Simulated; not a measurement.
# Br4Ag3, PBE: a self-consistent calculation at fixed positions

Program: an electronic-structure code (development build), plane waves with its own PAW datasets. The cell is a crystal's, with a point defect. It was generated, and needn't be a real material.

## Input

Lengths are in Å, energies in eV and positions fractional. Keys for the starting density, mixing and convergence are left out.

```yaml
crystal:
  lattice:
    - [-2.887007, 2.989575, 5.67577]
    - [2.977999, -2.671008, 5.561982]
    - [2.859606, 2.757395, 0.10239]
  atoms:
    - { symbol: Br, position: [0.278394, 0.204145, 0.873936] }
    - { symbol: Br, position: [0.250804, 0.746792, 0.517574] }
    - { symbol: Br, position: [0.739704, 0.273632, 0.550067] }
    - { symbol: Br, position: [0.730544, 0.800077, 0.056847] }
    - { symbol: Ag, position: [0.024934, 0.971464, 0.909012] }
    - { symbol: Ag, position: [0.018018, 0.50822, 0.54192] }
    - { symbol: Ag, position: [0.490833, 0.522085, 7.3e-05] }
kpoints:
  mp_grid: { grid: [3, 3, 5], shift: [0.0, 0.0, 0.5] }
magnetization:
  spin_polarized: false
scf:
  occupations: { method: fermi_dirac }
  lower_state_search: "off"
hamiltonian:
  pseudopotentials: { kind: paw }
  xc: pbe
basis:
  ecutwfc: 420
```

## Result

- Free energy: -33905.8277 eV per cell, -4843.6897 eV per atom (its zero depends on the PAW datasets)
- Energy extrapolated to zero smearing: -33905.7481 eV per cell
- Valence electrons: 85
- k-points at the start of the run: 23
- Spin: not polarised

Electrons near each atom are the smooth valence density's integral over a sphere (radii in Å: Br 1.40, Ag 1.40). The spheres may overlap, only waves up to 11 Å⁻¹ are summed, and the values aren't ionic charges.

| Atom | Electrons |
|---|---|
| Br 1 | 6.02 |
| Br 2 | 6.18 |
| Br 3 | 6.03 |
| Br 4 | 5.99 |
| Ag 5 | 17.99 |
| Ag 6 | 17.88 |
| Ag 7 | 17.87 |

Long-wave Fourier components of the smooth valence density, as its integral over the cell times exp(-iG·r), in electrons:

| h k l | d, Å | Re | Im |
|---|---|---|---|
| 1 0 0 | 6.686 | 14.8 | -5.54 |
| 0 1 0 | 6.500 | -14.8 | 6.29 |
| 1 1 0 | 5.612 | 16.7 | 1.84 |
| 1 -1 0 | 4.072 | 13.1 | -2.02 |
| 0 0 1 | 3.966 | 11.6 | 15.2 |
| 0 1 1 | 3.479 | 16.2 | 7.84 |
| 2 1 0 | 3.438 | -13.3 | 2.28 |
| 1 0 1 | 3.412 | -11.5 | 10.4 |
| 1 0 -1 | 3.410 | -20.5 | -10.6 |
| 1 2 0 | 3.362 | 9.35 | 3.04 |
| 2 0 0 | 3.343 | 26.2 | -5.74 |
| 1 1 1 | 3.321 | 25.6 | 1.61 |
| 0 1 -1 | 3.299 | 10.3 | -0.01 |
| 0 2 0 | 3.250 | 26.8 | 0.61 |

This state isn't known to be the ground state.
